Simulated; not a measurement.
# La2Sn2Cd2, a composed functional: a self-consistent calculation at fixed positions

Program: an electronic-structure code (development build), plane waves with its own PAW datasets. The cell is a known structure type with other elements put in, at an estimated volume, with no exact symmetry. It was generated, and needn't be a real material.

## Input

Lengths are in Å, energies in eV and positions fractional. Keys for the starting density, mixing and convergence are left out.

```yaml
crystal:
  lattice:
    - [-0.00389109, 4.57471736, 0.00472531]
    - [4.57673043, -0.00389109, -0.002458]
    - [2.2906226, 2.27733352, -7.82072549]
  atoms:
    - { symbol: La, position: [0.95395, 0.919975, 0.042175] }
    - { symbol: La, position: [0.744909, 0.281334, 0.478579] }
    - { symbol: Sn, position: [0.418386, 0.348535, 0.205431] }
    - { symbol: Sn, position: [0.146946, 0.672499, 0.676351] }
    - { symbol: Cd, position: [0.571548, 0.645642, 0.86227] }
    - { symbol: Cd, position: [0.332373, 0.789094, 0.339684] }
kpoints:
  mp_grid: { grid: [4, 4, 3], shift: [0.0, 0.5, 0.0] }
magnetization:
  spin_polarized: false
scf:
  occupations: { method: fermi_dirac }
  lower_state_search: "off"
hamiltonian:
  pseudopotentials: { kind: paw }
  xc: { exchange: r2scan, correlation: pbe }
basis:
  ecutwfc: 500
```

## Result

- Free energy: -41142.5844 eV per cell, -6857.0974 eV per atom (its zero depends on the PAW datasets)
- Energy extrapolated to zero smearing: -41142.5334 eV per cell
- Valence electrons: 90
- k-points at the start of the run: 24
- Spin: not polarised

Electrons near each atom are the smooth valence density's integral over a sphere (radii in Å: La 1.40, Sn 1.40, Cd 1.40). The spheres may overlap, only waves up to 11 Å⁻¹ are summed, and the values aren't ionic charges.

| Atom | Electrons |
|---|---|
| La 1 | 8.18 |
| La 2 | 8.19 |
| Sn 3 | 12.64 |
| Sn 4 | 12.39 |
| Cd 5 | 18.93 |
| Cd 6 | 19.18 |

Long-wave Fourier components of the smooth valence density, as its integral over the cell times exp(-iG·r), in electrons:

| h k l | d, Å | Re | Im |
|---|---|---|---|
| 0 0 1 | 7.822 | -0.29 | -6.06 |
| 0 1 1 | 4.394 | -14.6 | -8.08 |
| 1 0 0 | 4.393 | -19.7 | -12.4 |
| 0 1 0 | 4.391 | -12.7 | 26.4 |
| 1 0 1 | 4.388 | -17.9 | 18.6 |
| 0 0 2 | 3.911 | -13.3 | 14.9 |
| 1 0 -1 | 3.442 | 7.54 | 1.98 |
| 0 1 2 | 3.442 | -9.71 | -10.7 |
| 0 1 -1 | 3.438 | 9.02 | 10.7 |
| 1 0 2 | 3.435 | 8.81 | -3.67 |
| 1 -1 0 | 3.238 | -1.64 | 3.12 |
| 1 1 1 | 3.233 | -2.03 | -6.58 |
| 1 -1 -1 | 2.994 | 31.8 | -3.61 |
| 1 -1 1 | 2.990 | 23.7 | 6.95 |

This state isn't known to be the ground state.
